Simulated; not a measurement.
# Yb2Zn4, a composed functional: a self-consistent calculation at fixed positions

Program: an electronic-structure code (development build), plane waves with its own PAW datasets. The cell is strained, with displaced atoms. It was generated, and needn't be a real material.

## Input

Lengths are in Å, energies in eV and positions fractional. Keys for the starting density, mixing and convergence are left out.

```yaml
crystal:
  lattice:
    - [-2.333865, 3.720051, 3.880752]
    - [4.597113, -0.006778, -0.036105]
    - [2.323007, 3.665403, -3.834426]
  atoms:
    - { symbol: Yb, position: [0.781568, 0.537793, 0.6965], spin: 1.0 }
    - { symbol: Yb, position: [0.221026, 0.4517, 0.32156], spin: 1.0 }
    - { symbol: Zn, position: [0.217101, 0.189571, 0.872046] }
    - { symbol: Zn, position: [0.596556, 0.145815, 0.274553] }
    - { symbol: Zn, position: [0.776941, 0.851472, 0.0883] }
    - { symbol: Zn, position: [0.39056, 0.844356, 0.713401] }
kpoints:
  mp_grid: { grid: [4, 5, 4], shift: [0.5, 0.5, 0.0] }
magnetization:
  spin_polarized: true
scf:
  occupations: { method: fermi_dirac, width: 0.0336 }
hamiltonian:
  pseudopotentials: { kind: paw }
  xc: { exchange: r2scan, correlation: pbe }
basis:
  ecutwfc: 500
```

## Result

- Free energy: -40908.9116 eV per cell, -6818.1519 eV per atom (its zero depends on the PAW datasets)
- Energy extrapolated to zero smearing: -40908.8999 eV per cell
- Valence electrons: 96
- k-points at the start of the run: 40
- Spin: collinear, with every site's spin moment under 0.01 μB

Electrons near each atom are the smooth valence density's integral over a sphere (radii in Å: Yb 1.40, Zn 1.40). The spheres may overlap, only waves up to 11 Å⁻¹ are summed, and the values aren't ionic charges.

| Atom | Electrons |
|---|---|
| Yb 1 | 21.95 |
| Yb 2 | 21.95 |
| Zn 3 | 11.24 |
| Zn 4 | 11.22 |
| Zn 5 | 11.21 |
| Zn 6 | 11.27 |

Long-wave Fourier components of the smooth valence density, as its integral over the cell times exp(-iG·r), in electrons:

| h k l | d, Å | Re | Im |
|---|---|---|---|
| 1 0 0 | 5.356 | -5.11 | -0.68 |
| 0 0 1 | 5.290 | -3.55 | 2.82 |
| 1 -1 -1 | 3.971 | -16.3 | -0.58 |
| 0 1 0 | 3.917 | -15.6 | -2.06 |
| 1 -1 0 | 3.907 | 2.70 | 2.39 |
| 0 1 1 | 3.898 | 5.01 | -1.39 |
| 1 0 -1 | 3.839 | 13.7 | 2.46 |
| 1 0 1 | 3.692 | -7.51 | 5.50 |
| 2 -1 -1 | 2.766 | -24.2 | -0.56 |
| 1 -1 -2 | 2.744 | 30.7 | 0.81 |
| 1 1 0 | 2.726 | -25.5 | 1.05 |
| 2 -1 0 | 2.716 | 43.5 | -1.11 |
| 0 1 -1 | 2.712 | 27.1 | 2.31 |
| 0 1 2 | 2.692 | 37.9 | -0.72 |

This state isn't known to be the ground state.
